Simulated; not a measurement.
# Tb2O4, PBE +U: a self-consistent calculation at fixed positions

Program: an electronic-structure code (development build), plane waves with its own PAW datasets. The cell is a known structure type with other elements put in, at an estimated volume. It was generated, and needn't be a real material.

## Input

Lengths are in Å, energies in eV and positions fractional. Keys for the starting density, mixing and convergence are left out.

```yaml
crystal:
  lattice:
    - [2.705935, 2.705935, 5.41187]
    - [5.41187, 2.705935, 2.705935]
    - [2.705935, 5.41187, 2.705935]
  atoms:
    - { symbol: Tb, position: [0.0, 0.0, 0.0], spin: 6.0 }
    - { symbol: Tb, position: [0.5, 0.5, 0.5], spin: -6.0 }
    - { symbol: O, position: [0.125, 0.125, 0.125] }
    - { symbol: O, position: [0.625, 0.625, 0.625] }
    - { symbol: O, position: [0.375, 0.375, 0.375] }
    - { symbol: O, position: [0.875, 0.875, 0.875] }
kpoints:
  mp_grid: { grid: [6, 6, 6], shift: [0.5, 0.5, 0.5] }
magnetization:
  spin_polarized: true
scf:
  occupations: { method: fermi_dirac, width: 0.0354 }
hamiltonian:
  pseudopotentials: { kind: paw }
  xc: pbe
  hubbard:
    sites: [{ species: Tb, l: f, u_eff: 6.55 }]
    projectors: all-electron-ortho-atomic
basis:
  ecutwfc: 420
```

## Result

- Free energy: -22162.0330 eV per cell, -3693.6722 eV per atom (its zero depends on the PAW datasets)
- Energy extrapolated to zero smearing: -22162.0194 eV per cell
- Valence electrons: 62
- k-points at the start of the run: 28
- Spin: collinear
- Total spin moment of the cell: about 0.0 μB

Electrons near each atom are the smooth valence density's integral over a sphere (radii in Å: Tb 1.40, O 0.95). The spheres may overlap, only waves up to 11 Å⁻¹ are summed, and the values aren't ionic charges. The spin moments are the program's own, from other spheres that don't overlap.

| Atom | Electrons | Spin moment, μB |
|---|---|---|
| Tb 1 | 16.77 | 6.08 |
| Tb 2 | 16.77 | -6.08 |
| O 3 | 5.63 | -0.10 |
| O 4 | 5.63 | 0.10 |
| O 5 | 5.63 | 0.10 |
| O 6 | 5.63 | -0.10 |

Long-wave Fourier components of the smooth valence density, as its integral over the cell times exp(-iG·r), in electrons:

| h k l | d, Å | Re | Im |
|---|---|---|---|
| 0 1 1 | 3.124 | 23.7 | 0.00 |
| 1 0 1 | 3.124 | 23.7 | 0.00 |
| 1 1 0 | 3.124 | 23.7 | 0.00 |
| 2 2 2 | 3.124 | 23.7 | 0.00 |
| 1 1 2 | 2.706 | 4.24 | 0.00 |
| 1 2 1 | 2.706 | 4.24 | 0.00 |
| 2 1 1 | 2.706 | 4.24 | 0.00 |
| 1 0 -1 | 1.913 | 25.5 | 0.00 |
| 0 1 -1 | 1.913 | 25.5 | 0.00 |
| 1 -1 0 | 1.913 | 25.5 | 0.00 |
| 2 3 3 | 1.913 | 25.5 | 0.00 |
| 3 3 2 | 1.913 | 25.5 | 0.00 |
| 3 2 3 | 1.913 | 25.5 | 0.00 |
| 0 0 2 | 1.632 | 10.8 | 0.00 |

A later search on this cell and these settings reached a state 8.3 meV per atom lower, so the state above isn't the ground state. An open f shell has many self-consistent states, and a run often ends in a higher one.
